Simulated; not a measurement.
# AuSn3O6, PBEsol: a self-consistent calculation at fixed positions

Program: an electronic-structure code (development build), plane waves with its own PAW datasets. The cell is a slab in vacuum. It was generated, and needn't be a real material.

## Input

Lengths are in Å, energies in eV and positions fractional. Keys for the starting density, mixing and convergence are left out.

```yaml
crystal:
  lattice:
    - [5.35638, 0.0, 0.0]
    - [0.023842, -3.704465, 0.0]
    - [0.0, 0.0, 23.16844898]
  atoms:
    - { symbol: Au, position: [0.02647, 0.720524, 0.53582772] }
    - { symbol: Sn, position: [0.510245, 0.008796, 0.6019681] }
    - { symbol: Sn, position: [0.557276, 0.437645, 0.47333364] }
    - { symbol: O, position: [0.353101, 0.931621, 0.50357348] }
    - { symbol: O, position: [0.714836, 0.540743, 0.57063757] }
    - { symbol: O, position: [0.735641, 0.408978, 0.3980319] }
    - { symbol: O, position: [0.277251, 0.43135, 0.40920234] }
    - { symbol: O, position: [0.828425, 0.960211, 0.48009394] }
    - { symbol: O, position: [0.263221, 0.507819, 0.59129327] }
    - { symbol: Sn, position: [0.998396, 0.924464, 0.39885318] }
kpoints:
  mp_grid: { grid: [4, 5, 1], shift: [0.0, 0.5, 0.0] }
magnetization:
  spin_polarized: false
scf:
  occupations: { method: fermi_dirac }
hamiltonian:
  pseudopotentials: { kind: paw }
  xc: pbesol
basis:
  ecutwfc: 420
efield:
  axis: 3
  dipole_correction: true
```

## Result

- Free energy: -34213.9154 eV per cell, -3421.3915 eV per atom (its zero depends on the PAW datasets)
- Energy extrapolated to zero smearing: -34213.8730 eV per cell
- Valence electrons: 97
- k-points at the start of the run: 11
- Spin: not polarised

Electrons near each atom are the smooth valence density's integral over a sphere (radii in Å: Au 1.40, Sn 1.40, O 0.95). The spheres may overlap, only waves up to 11 Å⁻¹ are summed, and the values aren't ionic charges.

| Atom | Electrons |
|---|---|
| Au 1 | 18.44 |
| Sn 2 | 12.14 |
| Sn 3 | 12.34 |
| O 4 | 5.61 |
| O 5 | 5.63 |
| O 6 | 5.59 |
| O 7 | 5.51 |
| O 8 | 5.76 |
| O 9 | 5.61 |
| Sn 10 | 12.09 |

Long-wave Fourier components of the smooth valence density, as its integral over the cell times exp(-iG·r), in electrons:

| h k l | d, Å | Re | Im |
|---|---|---|---|
| 0 0 1 | 23.168 | -86.3 | 0.34 |
| 0 0 2 | 11.584 | 58.6 | -1.34 |
| 0 0 3 | 7.723 | -24.8 | 3.22 |
| 0 0 4 | 5.792 | -3.02 | -5.57 |
| 1 0 0 | 5.356 | 1.31 | 2.46 |
| 1 0 1 | 5.219 | 1.06 | -10.8 |
| 1 0 -1 | 5.219 | -4.16 | 5.98 |
| 1 0 2 | 4.862 | -2.26 | 13.8 |
| 1 0 -2 | 4.862 | 6.39 | -9.33 |
| 0 0 5 | 4.634 | 17.0 | 7.44 |
| 1 0 3 | 4.401 | 2.32 | -9.18 |
| 1 0 -3 | 4.401 | -7.12 | 5.04 |
| 1 0 4 | 3.933 | -1.94 | -1.65 |
| 1 0 -4 | 3.933 | 6.19 | 5.53 |

This state isn't known to be the ground state.
